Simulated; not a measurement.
# Na6O6, a composed functional: a self-consistent calculation at fixed positions

Program: an electronic-structure code (development build), plane waves with its own PAW datasets. The cell is strained, with displaced atoms. It was generated, and needn't be a real material.

## Input

Lengths are in Å, energies in eV and positions fractional. Keys for the starting density, mixing and convergence are left out.

```yaml
crystal:
  lattice:
    - [6.347898, -0.013375, 0.015186]
    - [-3.185532, 5.508592, -0.014099]
    - [0.010913, -0.005399, 4.55436]
  atoms:
    - { symbol: Na, position: [0.363564, 0.988254, 0.981219] }
    - { symbol: Na, position: [0.650249, 0.664102, 0.012936] }
    - { symbol: Na, position: [0.001558, 0.351262, 0.018776] }
    - { symbol: O, position: [0.989233, 0.974458, 0.151344] }
    - { symbol: O, position: [0.017797, 0.013629, 0.854951] }
    - { symbol: Na, position: [0.722168, 0.996109, 0.48706] }
    - { symbol: Na, position: [0.252771, 0.265554, 0.548697] }
    - { symbol: Na, position: [0.994868, 0.714067, 0.474887] }
    - { symbol: O, position: [0.330316, 0.666405, 0.34945] }
    - { symbol: O, position: [0.352845, 0.690712, 0.638768] }
    - { symbol: O, position: [0.656944, 0.345946, 0.376436] }
    - { symbol: O, position: [0.680471, 0.34408, 0.658194] }
kpoints:
  mp_grid: { grid: [4, 3, 4], shift: [0.0, 0.0, 0.5] }
magnetization:
  spin_polarized: false
scf:
  occupations: { method: fermi_dirac }
  lower_state_search: "off"
hamiltonian:
  pseudopotentials: { kind: paw }
  xc:
    exchange: { pbe: { weight: 1.0, kappa: 1.103, mu: 0.1911 } }
    correlation: lda
basis:
  ecutwfc: 420
```

## Result

- Free energy: -12413.3120 eV per cell, -1034.4427 eV per atom (its zero depends on the PAW datasets)
- Energy extrapolated to zero smearing: -12413.3119 eV per cell
- Valence electrons: 90
- k-points at the start of the run: 24
- Spin: not polarised

Electrons near each atom are the smooth valence density's integral over a sphere (radii in Å: Na 1.40, O 0.95). The spheres may overlap, only waves up to 11 Å⁻¹ are summed, and the values aren't ionic charges.

| Atom | Electrons |
|---|---|
| Na 1 | 8.32 |
| Na 2 | 8.40 |
| Na 3 | 8.31 |
| O 4 | 5.89 |
| O 5 | 5.89 |
| Na 6 | 8.43 |
| Na 7 | 8.47 |
| Na 8 | 8.48 |
| O 9 | 5.93 |
| O 10 | 5.93 |
| O 11 | 5.99 |
| O 12 | 5.99 |

Long-wave Fourier components of the smooth valence density, as the integral over the cell of the density times exp(-iG·r), in electrons:

| h k l | d, Å | Re | Im |
|---|---|---|---|
| 1 -1 0 | 5.508 | 3.13 | 1.07 |
| 0 1 0 | 5.502 | 4.38 | 2.27 |
| 1 0 0 | 5.489 | 4.02 | 0.62 |
| 0 0 1 | 4.554 | -6.54 | 0.23 |
| 1 -1 1 | 3.519 | 5.93 | 1.58 |
| 0 1 -1 | 3.512 | 1.55 | -0.83 |
| 1 0 1 | 3.510 | 7.81 | -2.91 |
| 0 1 1 | 3.504 | 10.5 | 1.85 |
| 1 -1 -1 | 3.501 | 4.23 | -0.12 |
| 1 0 -1 | 3.500 | 1.44 | 1.85 |
| 1 -2 0 | 3.182 | 8.91 | 0.44 |
| 2 -1 0 | 3.174 | 11.5 | 1.20 |
| 1 1 0 | 3.170 | 6.57 | -4.93 |
| 2 -2 0 | 2.754 | -1.86 | 1.22 |

This state isn't known to be the ground state.
